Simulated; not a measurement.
# CH3, r2SCAN: a self-consistent calculation at fixed positions

Program: an electronic-structure code (development build), plane waves with its own PAW datasets. The system is an isolated atom, molecule or cluster in a periodic box.

## Input

Lengths are in Å, energies in eV and positions fractional. Keys for the starting density, mixing and convergence are left out.

```yaml
crystal:
  lattice:
    - [10.274604, 0.0, 0.0]
    - [0.0, 10.696206, 0.0]
    - [0.0, 0.0, 10.344978]
  atoms:
    - { symbol: C, position: [0.484126974, 0.48061457, 0.498906471], spin: 1.0 }
    - { symbol: H, position: [0.534786949, 0.429530823, 0.425464179] }
    - { symbol: H, position: [0.454457422, 0.570469177, 0.465003642] }
    - { symbol: H, position: [0.545542578, 0.488576881, 0.574535821] }
kpoints:
  mp_grid: { grid: [1, 1, 1], shift: [0.0, 0.0, 0.0] }
magnetization:
  spin_polarized: true
scf:
  occupations: { method: fermi_dirac }
hamiltonian:
  pseudopotentials: { kind: paw }
  xc: r2scan
basis:
  ecutwfc: 500
```

## Result

- Free energy: -297.9659 eV per cell, -74.4915 eV per atom (its zero depends on the PAW datasets)
- Energy extrapolated to zero smearing: -297.9659 eV per cell
- Valence electrons: 7
- k-points at the start of the run: 1
- Spin: collinear
- Total spin moment of the cell: about 1.0 μB

Electrons near each atom are the smooth valence density's integral over a sphere (radii in Å: C 1.06, H 0.66). The spheres may overlap, only waves up to 11 Å⁻¹ are summed, and the values aren't ionic charges. The spin moments are the program's own, from other spheres that don't overlap.

| Atom | Electrons | Spin moment, μB |
|---|---|---|
| C 1 | 4.32 | 0.15 |
| H 2 | 0.90 | 0.00 |
| H 3 | 0.90 | 0.00 |
| H 4 | 0.99 | 0.00 |

Long-wave Fourier components of the smooth valence density, as its integral over the cell times exp(-iG·r), in electrons:

| h k l | d, Å | Re | Im |
|---|---|---|---|
| 0 1 0 | 10.696 | -6.51 | -0.56 |
| 0 0 1 | 10.345 | -6.49 | -0.22 |
| 1 0 0 | 10.275 | -6.58 | -0.23 |
| 0 1 1 | 7.436 | 5.98 | 0.66 |
| 0 1 -1 | 7.436 | 6.11 | 0.34 |
| 1 1 0 | 7.410 | 6.27 | 0.74 |
| 1 -1 0 | 7.410 | 5.99 | -0.33 |
| 1 0 1 | 7.290 | 6.02 | 0.46 |
| 1 0 -1 | 7.290 | 6.18 | 0.03 |
| 1 1 1 | 6.024 | -5.68 | -0.90 |
| 1 1 -1 | 6.024 | -5.95 | -0.50 |
| 1 -1 1 | 6.024 | -5.54 | 0.14 |
| 1 -1 -1 | 6.024 | -5.57 | 0.37 |
| 0 2 0 | 5.348 | 5.26 | 0.96 |

This state isn't known to be the ground state.
